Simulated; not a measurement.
# O4F4Si4, r2SCAN: a self-consistent calculation at fixed positions

Program: an electronic-structure code (development build), plane waves with its own PAW datasets. The cell is a known structure type with other elements put in, then strained and with its atoms displaced. It was generated, and needn't be a real material.

## Input

Lengths are in Å, energies in eV and positions fractional. Keys for the starting density, mixing and convergence are left out.

```yaml
crystal:
  lattice:
    - [8.013004, -0.259686, 0.084655]
    - [-0.119965, 3.674317, 0.064583]
    - [0.052312, 0.086389, 4.963977]
  atoms:
    - { symbol: O, position: [0.059907, 0.754206, 0.104147] }
    - { symbol: O, position: [0.447563, 0.266558, 0.592179] }
    - { symbol: O, position: [0.547844, 0.754163, 0.403371] }
    - { symbol: O, position: [0.944293, 0.259718, 0.92478] }
    - { symbol: F, position: [0.268081, 0.271064, 0.05266] }
    - { symbol: F, position: [0.232445, 0.777806, 0.552966] }
    - { symbol: F, position: [0.760755, 0.251067, 0.459408] }
    - { symbol: F, position: [0.736553, 0.75654, 0.958398] }
    - { symbol: Si, position: [0.075171, 0.261943, 0.205555] }
    - { symbol: Si, position: [0.422262, 0.783382, 0.728892] }
    - { symbol: Si, position: [0.569987, 0.217862, 0.298335] }
    - { symbol: Si, position: [0.926261, 0.72854, 0.787309] }
kpoints:
  mp_grid: { grid: [3, 5, 4], shift: [0.5, 0.0, 0.0] }
magnetization:
  spin_polarized: false
scf:
  occupations: { method: fermi_dirac }
  lower_state_search: "off"
hamiltonian:
  pseudopotentials: { kind: paw }
  xc: r2scan
basis:
  ecutwfc: 500
```

## Result

- Free energy: -8069.1483 eV per cell, -672.4290 eV per atom (its zero depends on the PAW datasets)
- Energy extrapolated to zero smearing: -8069.0860 eV per cell
- Valence electrons: 68
- k-points at the start of the run: 31
- Spin: not polarised

Electrons near each atom are the smooth valence density's integral over a sphere (radii in Å: O 0.95, F 0.96, Si 1.40). The spheres may overlap, only waves up to 11 Å⁻¹ are summed, and the values aren't ionic charges.

| Atom | Electrons |
|---|---|
| O 1 | 5.78 |
| O 2 | 5.84 |
| O 3 | 5.81 |
| O 4 | 5.84 |
| F 5 | 6.78 |
| F 6 | 6.75 |
| F 7 | 6.76 |
| F 8 | 6.77 |
| Si 9 | 4.64 |
| Si 10 | 4.03 |
| Si 11 | 4.66 |
| Si 12 | 4.11 |

Long-wave Fourier components of the smooth valence density, as its integral over the cell times exp(-iG·r), in electrons:

| h k l | d, Å | Re | Im |
|---|---|---|---|
| 1 0 0 | 7.999 | -0.34 | -0.40 |
| 0 0 1 | 4.961 | 0.27 | -0.75 |
| 1 0 1 | 4.260 | 15.6 | -0.34 |
| 1 0 -1 | 4.173 | 15.8 | 0.39 |
| 2 0 0 | 3.999 | -3.96 | 0.02 |
| 0 1 0 | 3.667 | 0.29 | 0.11 |
| 1 -1 0 | 3.419 | -0.76 | -0.36 |
| 1 1 0 | 3.253 | 0.12 | 0.28 |
| 2 0 1 | 3.149 | -8.25 | 0.09 |
| 2 0 -1 | 3.079 | 7.46 | 1.32 |
| 0 1 1 | 3.001 | -1.04 | 0.15 |
| 0 1 -1 | 2.899 | -1.91 | 0.00 |
| 1 -1 -1 | 2.847 | 14.2 | 2.57 |
| 2 -1 0 | 2.796 | -13.0 | -1.06 |

This state isn't known to be the ground state.
